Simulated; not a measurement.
# Nd2Pd2Ir2, PBE: a self-consistent calculation at fixed positions

Program: an electronic-structure code (development build), plane waves with its own PAW datasets. The cell is a known structure type with other elements put in, then strained and with its atoms displaced. It was generated, and needn't be a real material.

## Input

Lengths are in Å, energies in eV and positions fractional. Keys for the starting density, mixing and convergence are left out.

```yaml
crystal:
  lattice:
    - [2.113016, 3.661985, 0.007812]
    - [-2.132018, 3.672956, 0.006314]
    - [0.002725, 0.014839, 7.731202]
  atoms:
    - { symbol: Nd, position: [0.002538, 0.009039, 0.482122] }
    - { symbol: Nd, position: [0.997218, 0.003866, 0.989919] }
    - { symbol: Pd, position: [0.645118, 0.679745, 0.741289] }
    - { symbol: Pd, position: [0.350338, 0.330128, 0.246329] }
    - { symbol: Ir, position: [0.321785, 0.306836, 0.755014] }
    - { symbol: Ir, position: [0.691673, 0.623318, 0.238176] }
kpoints:
  mp_grid: { grid: [5, 5, 3], shift: [0.5, 0.0, 0.0] }
magnetization:
  spin_polarized: false
scf:
  occupations: { method: fermi_dirac }
  lower_state_search: "off"
hamiltonian:
  pseudopotentials: { kind: paw }
  xc: pbe
basis:
  ecutwfc: 420
```

## Result

- Free energy: -52477.4218 eV per cell, -8746.2370 eV per atom (its zero depends on the PAW datasets)
- Energy extrapolated to zero smearing: -52476.8219 eV per cell
- Valence electrons: 98
- k-points at the start of the run: 38
- Spin: not polarised

Electrons near each atom are the smooth valence density's integral over a sphere (radii in Å: Nd 1.40, Pd 1.40, Ir 1.40). The spheres may overlap, only waves up to 11 Å⁻¹ are summed, and the values aren't ionic charges.

| Atom | Electrons |
|---|---|
| Nd 1 | 11.56 |
| Nd 2 | 11.59 |
| Pd 3 | 17.71 |
| Pd 4 | 17.75 |
| Ir 5 | 16.18 |
| Ir 6 | 16.21 |

Long-wave Fourier components of the smooth valence density, as its integral over the cell times exp(-iG·r), in electrons:

| h k l | d, Å | Re | Im |
|---|---|---|---|
| 0 0 1 | 7.731 | 1.18 | -0.58 |
| 0 0 2 | 3.866 | -34.7 | -0.14 |
| 0 1 0 | 3.682 | -8.39 | -3.13 |
| 1 1 0 | 3.667 | -8.23 | -2.78 |
| 1 0 0 | 3.666 | -9.06 | 0.18 |
| 0 1 1 | 3.326 | -4.96 | 3.93 |
| 0 1 -1 | 3.323 | 3.95 | -4.73 |
| 1 1 1 | 3.318 | 4.22 | -3.10 |
| 1 0 1 | 3.316 | -0.14 | -1.59 |
| 1 0 -1 | 3.309 | -0.16 | 1.41 |
| 1 1 -1 | 3.309 | -4.85 | 4.81 |
| 0 1 2 | 2.668 | 31.7 | 4.82 |
| 1 1 2 | 2.666 | 27.3 | 3.78 |
| 0 1 -2 | 2.664 | 27.4 | -1.93 |

This state isn't known to be the ground state.
